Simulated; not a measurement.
# Ni2Ag4O8, r2SCAN: a self-consistent calculation at fixed positions

Program: an electronic-structure code (development build), plane waves with its own PAW datasets. The cell is a known structure type with other elements put in, at an estimated volume. It was generated, and needn't be a real material.

## Input

Lengths are in Å, energies in eV and positions fractional. Keys for the starting density, mixing and convergence are left out.

```yaml
crystal:
  lattice:
    - [0.0, 5.36009721, 0.0]
    - [5.49510741, -2.68004911, 0.0]
    - [2.90879344, 0.0, -6.06026208]
  atoms:
    - { symbol: Ni, position: [0.174, 0.348, 0.773] }
    - { symbol: Ni, position: [0.826, 0.652, 0.227] }
    - { symbol: Ag, position: [0.515, 0.03, 0.763] }
    - { symbol: Ag, position: [0.485, 0.97, 0.237] }
    - { symbol: O, position: [0.336, 0.672, 0.623] }
    - { symbol: O, position: [0.664, 0.328, 0.377] }
    - { symbol: O, position: [0.084, 0.168, 0.649] }
    - { symbol: O, position: [0.916, 0.832, 0.351] }
    - { symbol: Ag, position: [0.848, 0.696, 0.731] }
    - { symbol: Ag, position: [0.152, 0.304, 0.269] }
    - { symbol: O, position: [0.38, 0.282, 0.926] }
    - { symbol: O, position: [0.098, 0.718, 0.074] }
    - { symbol: O, position: [0.62, 0.718, 0.074] }
    - { symbol: O, position: [0.902, 0.282, 0.926] }
kpoints:
  mp_grid: { grid: [4, 4, 3], shift: [0.0, 0.5, 0.0] }
magnetization:
  spin_polarized: false
scf:
  occupations: { method: gaussian, width: 0.0475 }
  lower_state_search: "off"
hamiltonian:
  pseudopotentials: { kind: paw }
  xc: r2scan
basis:
  ecutwfc: 500
```

## Result

- Free energy: -46633.0405 eV per cell, -3330.9315 eV per atom (its zero depends on the PAW datasets)
- Energy extrapolated to zero smearing: -46633.0377 eV per cell
- Valence electrons: 160
- k-points at the start of the run: 16
- Spin: not polarised

Electrons near each atom are the smooth valence density's integral over a sphere (radii in Å: Ni 1.38, Ag 1.40, O 0.95). The spheres may overlap, only waves up to 11 Å⁻¹ are summed, and the values aren't ionic charges.

| Atom | Electrons |
|---|---|
| Ni 1 | 21.65 |
| Ni 2 | 21.65 |
| Ag 3 | 17.80 |
| Ag 4 | 17.80 |
| O 5 | 5.67 |
| O 6 | 5.67 |
| O 7 | 5.78 |
| O 8 | 5.78 |
| Ag 9 | 17.81 |
| Ag 10 | 17.81 |
| O 11 | 5.72 |
| O 12 | 5.72 |
| O 13 | 5.72 |
| O 14 | 5.72 |

Long-wave Fourier components of the smooth valence density, as its integral over the cell times exp(-iG·r), in electrons:

| h k l | d, Å | Re | Im |
|---|---|---|---|
| 0 0 1 | 6.060 | 8.85 | 0.00 |
| 0 1 1 | 5.054 | 9.59 | 0.00 |
| 0 1 0 | 4.954 | -1.41 | 0.00 |
| 1 0 0 | 4.714 | 5.76 | 0.00 |
| 1 -1 0 | 4.714 | 5.76 | 0.00 |
| 1 0 1 | 4.159 | 6.76 | 0.00 |
| 1 -1 -1 | 4.159 | 6.76 | 0.00 |
| 1 0 -1 | 3.397 | -12.7 | 0.00 |
| 1 -1 1 | 3.397 | -12.7 | 0.00 |
| 0 1 2 | 3.297 | 22.7 | 0.00 |
| 0 1 -1 | 3.214 | -13.0 | 0.00 |
| 0 0 2 | 3.030 | -67.3 | 0.00 |
| 1 1 1 | 3.009 | -20.0 | 0.00 |
| 1 -2 -1 | 3.009 | -20.0 | 0.00 |

This state isn't known to be the ground state.
